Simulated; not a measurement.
# Ba2SPd2, ωPBEh: a self-consistent calculation at fixed positions

Program: an electronic-structure code (development build), plane waves with its own PAW datasets. The cell is a known structure type with other elements put in, then strained and with its atoms displaced. It was generated, and needn't be a real material.

## Input

Lengths are in Å, energies in eV and positions fractional. Keys for the starting density, mixing and convergence are left out.

```yaml
crystal:
  lattice:
    - [-0.031721, 4.425544, -0.109087]
    - [4.462006, -0.031721, 0.068853]
    - [2.106897, 2.368412, -7.002729]
  atoms:
    - { symbol: Ba, position: [0.36032, 0.373693, 0.29771] }
    - { symbol: Ba, position: [0.659071, 0.64948, 0.690734] }
    - { symbol: S, position: [0.026478, 0.00289, 0.000388] }
    - { symbol: Pd, position: [0.135375, 0.114452, 0.720416] }
    - { symbol: Pd, position: [0.858146, 0.860654, 0.276957] }
kpoints:
  mp_grid: { grid: [3, 3, 2], shift: [0, 0, 0] }
magnetization:
  spin_polarized: false
scf:
  occupations: { method: gaussian, width: 0.0249 }
hamiltonian:
  pseudopotentials: { kind: paw }
  xc: wpbeh
basis:
  ecutwfc: 420
```

## Result

The hybrid ran on the mesh above. Its free energy and density were then corrected to a 4×4×3 mesh, by adding the change that a PBE run showed between the two meshes.

- Free energy: -26750.1427 eV per cell, -5350.0285 eV per atom (its zero depends on the PAW datasets)
- Valence electrons: 62
- k-points at the start of the run: 10
- Spin: not polarised

Electrons near each atom are the smooth valence density's integral over a sphere (radii in Å: Ba 1.40, S 1.32, Pd 1.40). The spheres may overlap, only waves up to 11 Å⁻¹ are summed, and the values aren't ionic charges.

| Atom | Electrons |
|---|---|
| Ba 1 | 7.40 |
| Ba 2 | 7.40 |
| S 3 | 6.44 |
| Pd 4 | 17.81 |
| Pd 5 | 17.88 |

Long-wave Fourier components of the smooth valence density, as its integral over the cell times exp(-iG·r), in electrons:

| h k l | d, Å | Re | Im |
|---|---|---|---|
| 0 0 1 | 6.974 | -5.90 | -0.24 |
| 0 1 0 | 4.286 | 17.1 | 2.01 |
| 1 0 1 | 4.275 | 16.2 | 0.01 |
| 0 1 1 | 4.211 | 15.1 | 1.57 |
| 1 0 0 | 4.157 | 16.0 | 0.08 |
| 0 0 2 | 3.487 | -27.9 | -0.93 |
| 1 0 2 | 3.285 | -11.1 | -1.24 |
| 0 1 -1 | 3.269 | -10.3 | -2.29 |
| 0 1 2 | 3.171 | -11.7 | -2.16 |
| 1 -1 0 | 3.161 | 34.3 | -1.74 |
| 1 0 -1 | 3.128 | -11.2 | -1.39 |
| 1 1 1 | 3.119 | 33.7 | 1.35 |
| 1 -1 1 | 2.942 | -1.65 | -0.33 |
| 1 1 2 | 2.862 | -6.02 | -0.92 |

This state isn't known to be the ground state.
